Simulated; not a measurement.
# Mn2S4K4, PBE: a self-consistent calculation at fixed positions

Program: an electronic-structure code (development build), plane waves with its own PAW datasets. The cell is disordered. It was generated, and needn't be a real material.

## Input

Lengths are in Å, energies in eV and positions fractional. Keys for the starting density, mixing and convergence are left out.

```yaml
crystal:
  lattice:
    - [7.095925, 0.26393, -0.65778]
    - [-0.565015, 5.720455, -1.433018]
    - [-1.043173, -0.380958, 7.266026]
  atoms:
    - { symbol: Mn, position: [0.645897, 0.37893, 0.738201] }
    - { symbol: Mn, position: [0.991595, 0.638152, 0.484479] }
    - { symbol: S, position: [0.926812, 0.697173, 0.986156] }
    - { symbol: S, position: [0.842975, 0.213839, 0.468675] }
    - { symbol: S, position: [0.820938, 0.376194, 0.100418] }
    - { symbol: S, position: [0.762067, 0.951245, 0.6498] }
    - { symbol: K, position: [0.216742, 0.379866, 0.831668] }
    - { symbol: K, position: [0.532688, 0.930548, 0.948724] }
    - { symbol: K, position: [0.222172, 0.016391, 0.342312] }
    - { symbol: K, position: [0.520767, 0.525915, 0.333152] }
kpoints:
  mp_grid: { grid: [3, 3, 3], shift: [0.5, 0.0, 0.0] }
magnetization:
  spin_polarized: false
scf:
  occupations: { method: fermi_dirac }
  lower_state_search: "off"
hamiltonian:
  pseudopotentials: { kind: paw }
  xc: pbe
basis:
  ecutwfc: 420
```

## Result

- Free energy: -17552.4084 eV per cell, -1755.2408 eV per atom (its zero depends on the PAW datasets)
- Energy extrapolated to zero smearing: -17552.0421 eV per cell
- Valence electrons: 90
- k-points at the start of the run: 14
- Spin: not polarised

Electrons near each atom are the smooth valence density's integral over a sphere (radii in Å: Mn 1.40, S 1.32, K 1.40). The spheres may overlap, only waves up to 11 Å⁻¹ are summed, and the values aren't ionic charges.

| Atom | Electrons |
|---|---|
| Mn 1 | 14.00 |
| Mn 2 | 13.88 |
| S 3 | 5.14 |
| S 4 | 5.16 |
| S 5 | 5.13 |
| S 6 | 5.15 |
| K 7 | 7.86 |
| K 8 | 7.86 |
| K 9 | 7.85 |
| K 10 | 7.89 |

Long-wave Fourier components of the smooth valence density, as its integral over the cell times exp(-iG·r), in electrons:

| h k l | d, Å | Re | Im |
|---|---|---|---|
| 1 0 0 | 6.892 | 3.34 | 15.8 |
| 0 0 1 | 6.833 | -10.6 | 9.18 |
| 0 1 0 | 5.661 | -16.3 | -2.54 |
| 1 0 -1 | 5.620 | -1.94 | 5.23 |
| 0 1 -1 | 5.165 | -4.66 | 2.11 |
| 1 -1 0 | 4.628 | -7.13 | -17.6 |
| 1 0 1 | 4.332 | -21.2 | -6.91 |
| 1 1 -1 | 4.331 | 3.65 | -2.89 |
| 1 1 0 | 4.159 | 0.20 | 2.67 |
| 1 -1 1 | 3.959 | -2.94 | 7.70 |
| 0 1 1 | 3.842 | 13.6 | -9.57 |
| 1 -1 -1 | 3.716 | 1.77 | 12.4 |
| 2 0 -1 | 3.450 | -16.8 | 7.34 |
| 2 0 0 | 3.446 | 3.99 | -9.27 |

This state isn't known to be the ground state.
